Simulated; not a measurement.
# Fe3O8BrPb4, RPBE: a self-consistent calculation at fixed positions

Program: an electronic-structure code (development build), plane waves with its own PAW datasets. The cell is a slab in vacuum. It was generated, and needn't be a real material.

## Input

Lengths are in Å, energies in eV and positions fractional. Keys for the starting density, mixing and convergence are left out.

```yaml
crystal:
  lattice:
    - [3.940021, 0.0, 0.0]
    - [0.149808, -15.786025, 0.0]
    - [0.0, 0.0, 13.811903]
  atoms:
    - { symbol: Fe, position: [0.010977, 0.51352, 0.022155] }
    - { symbol: O, position: [0.031784, 0.519201, 0.172064] }
    - { symbol: O, position: [0.507506, 0.514846, 0.025917] }
    - { symbol: Br, position: [0.966794, 0.045032, 0.169246] }
    - { symbol: Pb, position: [0.507381, 0.188718, 0.248052] }
    - { symbol: Pb, position: [0.541129, 0.882026, 0.04734] }
    - { symbol: Pb, position: [0.537609, 0.423114, 0.186679] }
    - { symbol: Pb, position: [0.483, 0.642397, 0.120788] }
    - { symbol: Fe, position: [0.004648, 0.267932, 0.092996] }
    - { symbol: Fe, position: [0.98696, 0.808082, 0.230995] }
    - { symbol: O, position: [0.004566, 0.38679, 0.056992] }
    - { symbol: O, position: [0.989004, 0.689549, 0.254646] }
    - { symbol: O, position: [0.976582, 0.262294, 0.222009] }
    - { symbol: O, position: [0.446723, 0.224371, 0.086866] }
    - { symbol: O, position: [0.016089, 0.796877, 0.087748] }
    - { symbol: O, position: [0.514836, 0.850566, 0.222314] }
kpoints:
  mp_grid: { grid: [5, 2, 1], shift: [0.0, 0.0, 0.0] }
magnetization:
  spin_polarized: false
scf:
  occupations: { method: cold, width: 0.0394 }
  lower_state_search: "off"
hamiltonian:
  pseudopotentials: { kind: paw }
  xc: rpbe
basis:
  ecutwfc: 420
```

## Result

- Free energy: -68474.5130 eV per cell, -4279.6571 eV per atom (its zero depends on the PAW datasets)
- Energy extrapolated to zero smearing: -68474.5073 eV per cell
- Valence electrons: 159
- k-points at the start of the run: 6
- Spin: not polarised

Electrons near each atom are the smooth valence density's integral over a sphere (radii in Å: Fe 1.40, O 0.95, Br 1.40, Pb 1.40). The spheres may overlap, only waves up to 11 Å⁻¹ are summed, and the values aren't ionic charges.

| Atom | Electrons |
|---|---|
| Fe 1 | 15.66 |
| O 2 | 5.50 |
| O 3 | 5.59 |
| Br 4 | 6.04 |
| Pb 5 | 11.94 |
| Pb 6 | 11.80 |
| Pb 7 | 11.77 |
| Pb 8 | 11.77 |
| Fe 9 | 16.14 |
| Fe 10 | 15.64 |
| O 11 | 5.51 |
| O 12 | 5.42 |
| O 13 | 5.66 |
| O 14 | 5.55 |
| O 15 | 5.52 |
| O 16 | 5.49 |

Long-wave Fourier components of the smooth valence density, as its integral over the cell times exp(-iG·r), in electrons:

| h k l | d, Å | Re | Im |
|---|---|---|---|
| 0 1 0 | 15.786 | -23.5 | 0.98 |
| 0 0 1 | 13.812 | 88.0 | -104 |
| 0 1 1 | 10.395 | -23.8 | 5.32 |
| 0 1 -1 | 10.395 | -24.1 | -6.90 |
| 0 2 0 | 7.893 | -19.0 | 16.2 |
| 0 0 2 | 6.906 | -12.2 | -78.2 |
| 0 2 1 | 6.853 | 12.4 | 39.3 |
| 0 2 -1 | 6.853 | -3.78 | -14.2 |
| 0 1 2 | 6.327 | -22.1 | 13.0 |
| 0 1 -2 | 6.327 | -13.7 | -17.4 |
| 0 3 0 | 5.262 | -39.0 | 18.3 |
| 0 2 2 | 5.197 | 38.2 | 12.9 |
| 0 2 -2 | 5.197 | 19.4 | -5.48 |
| 0 3 1 | 4.917 | -16.5 | 40.7 |

This state isn't known to be the ground state.
